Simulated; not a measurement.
# La4Ge2Zn10, r2SCAN: a self-consistent calculation at fixed positions

Program: an electronic-structure code (development build), plane waves with its own PAW datasets. The cell is a slab in vacuum. It was generated, and needn't be a real material.

## Input

Lengths are in Å, energies in eV and positions fractional. Keys for the starting density, mixing and convergence are left out.

```yaml
crystal:
  lattice:
    - [8.669066, 0.0, 0.0]
    - [1.191735, -4.386418, 0.0]
    - [0.0, 0.0, 18.925122]
  atoms:
    - { symbol: La, position: [0.438911, 0.775073, 0.278507] }
    - { symbol: La, position: [0.611156, 0.162854, 0.03769] }
    - { symbol: La, position: [0.996386, 0.957551, 0.387736] }
    - { symbol: La, position: [0.998072, 0.014608, 0.153887] }
    - { symbol: Ge, position: [0.115783, 0.421033, 0.276337] }
    - { symbol: Ge, position: [0.869455, 0.515678, 0.031124] }
    - { symbol: Zn, position: [0.634551, 0.185545, 0.34609] }
    - { symbol: Zn, position: [0.368622, 0.804803, 0.110515] }
    - { symbol: Zn, position: [0.367421, 0.793553, 0.453912] }
    - { symbol: Zn, position: [0.63656, 0.179891, 0.200508] }
    - { symbol: Zn, position: [0.305609, 0.360542, 0.387578] }
    - { symbol: Zn, position: [0.677814, 0.635463, 0.154164] }
    - { symbol: Zn, position: [0.680186, 0.615949, 0.399865] }
    - { symbol: Zn, position: [0.31603, 0.343455, 0.158435] }
    - { symbol: Zn, position: [0.785814, 0.595408, 0.275905] }
    - { symbol: Zn, position: [0.183616, 0.405467, 0.036809] }
kpoints:
  mp_grid: { grid: [2, 4, 1], shift: [0.5, 0.0, 0.0] }
magnetization:
  spin_polarized: false
scf:
  occupations: { method: fermi_dirac }
  lower_state_search: "off"
hamiltonian:
  pseudopotentials: { kind: paw }
  xc: r2scan
basis:
  ecutwfc: 500
```

## Result

- Free energy: -66922.7467 eV per cell, -4182.6717 eV per atom (its zero depends on the PAW datasets)
- Energy extrapolated to zero smearing: -66922.6018 eV per cell
- Valence electrons: 192
- k-points at the start of the run: 4
- Spin: not polarised

Electrons near each atom are the smooth valence density's integral over a sphere (radii in Å: La 1.40, Ge 1.40, Zn 1.40). The spheres may overlap, only waves up to 11 Å⁻¹ are summed, and the values aren't ionic charges.

| Atom | Electrons |
|---|---|
| La 1 | 8.25 |
| La 2 | 8.18 |
| La 3 | 8.10 |
| La 4 | 8.10 |
| Ge 5 | 12.87 |
| Ge 6 | 12.82 |
| Zn 7 | 11.36 |
| Zn 8 | 11.30 |
| Zn 9 | 11.00 |
| Zn 10 | 11.41 |
| Zn 11 | 11.20 |
| Zn 12 | 11.46 |
| Zn 13 | 11.27 |
| Zn 14 | 11.33 |
| Zn 15 | 11.28 |
| Zn 16 | 11.03 |

Long-wave Fourier components of the smooth valence density, as its integral over the cell times exp(-iG·r), in electrons:

| h k l | d, Å | Re | Im |
|---|---|---|---|
| 0 0 1 | 18.925 | 16.5 | -126 |
| 0 0 2 | 9.463 | -8.54 | -2.70 |
| 1 0 0 | 8.366 | -19.6 | 4.21 |
| 1 0 1 | 7.652 | 15.5 | 19.9 |
| 1 0 -1 | 7.652 | 3.14 | -10.5 |
| 0 0 3 | 6.308 | 14.3 | -38.6 |
| 1 0 2 | 6.268 | -0.47 | -10.1 |
| 1 0 -2 | 6.268 | 6.63 | -10.9 |
| 1 0 3 | 5.037 | 5.38 | 22.2 |
| 1 0 -3 | 5.037 | 28.3 | 0.38 |
| 0 0 4 | 4.731 | -12.8 | -1.48 |
| 1 1 0 | 4.386 | -19.7 | -6.05 |
| 0 1 0 | 4.386 | -33.1 | -3.36 |
| 1 1 1 | 4.273 | -16.1 | 14.9 |

This state isn't known to be the ground state.
